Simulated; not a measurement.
# ErZn, PBE: a self-consistent calculation at fixed positions

Program: an electronic-structure code (development build), plane waves with its own PAW datasets. The cell is a known structure type with other elements put in, then strained and with its atoms displaced. It was generated, and needn't be a real material.

## Input

Lengths are in Å, energies in eV and positions fractional. Keys for the starting density, mixing and convergence are left out.

```yaml
crystal:
  lattice:
    - [3.564541, 0.025113, 0.003696]
    - [0.025113, 3.597309, -0.016065]
    - [0.003696, -0.016065, 3.526437]
  atoms:
    - { symbol: Er, position: [0.003514, 0.020097, 0.008466] }
    - { symbol: Zn, position: [0.51727, 0.483727, 0.506601] }
kpoints:
  mp_grid: { grid: [5, 5, 5], shift: [0.5, 0.0, 0.5] }
magnetization:
  spin_polarized: false
scf:
  occupations: { method: fermi_dirac }
  lower_state_search: "off"
hamiltonian:
  pseudopotentials: { kind: paw }
  xc: pbe
basis:
  ecutwfc: 420
```

## Result

- Free energy: -15405.8555 eV per cell, -7702.9277 eV per atom (its zero depends on the PAW datasets)
- Energy extrapolated to zero smearing: -15405.5892 eV per cell
- Valence electrons: 34
- k-points at the start of the run: 63
- Spin: not polarised

Electrons near each atom are the smooth valence density's integral over a sphere (radii in Å: Er 1.40, Zn 1.40). The spheres may overlap, only waves up to 11 Å⁻¹ are summed, and the values aren't ionic charges.

| Atom | Electrons |
|---|---|
| Er 1 | 20.06 |
| Zn 2 | 11.24 |

Long-wave Fourier components of the smooth valence density, as its integral over the cell times exp(-iG·r), in electrons:

| h k l | d, Å | Re | Im |
|---|---|---|---|
| 0 1 0 | 3.597 | 6.78 | -3.00 |
| 1 0 0 | 3.564 | 6.88 | 0.65 |
| 0 0 1 | 3.526 | 6.76 | -0.47 |
| 1 1 0 | 2.550 | 20.4 | -1.96 |
| 0 1 -1 | 2.530 | 20.3 | 0.15 |
| 1 -1 0 | 2.514 | 20.1 | -0.25 |
| 1 0 1 | 2.510 | 20.2 | -2.09 |
| 0 1 1 | 2.507 | 20.1 | -1.82 |
| 1 0 -1 | 2.504 | 20.3 | -0.11 |
| 1 1 -1 | 2.071 | 4.24 | -1.25 |
| 1 1 1 | 2.062 | 4.04 | -1.84 |
| 1 -1 1 | 2.055 | 4.42 | 2.16 |
| 1 -1 -1 | 2.040 | 4.14 | 2.74 |
| 0 2 0 | 1.798 | 14.4 | -1.07 |

This state isn't known to be the ground state.
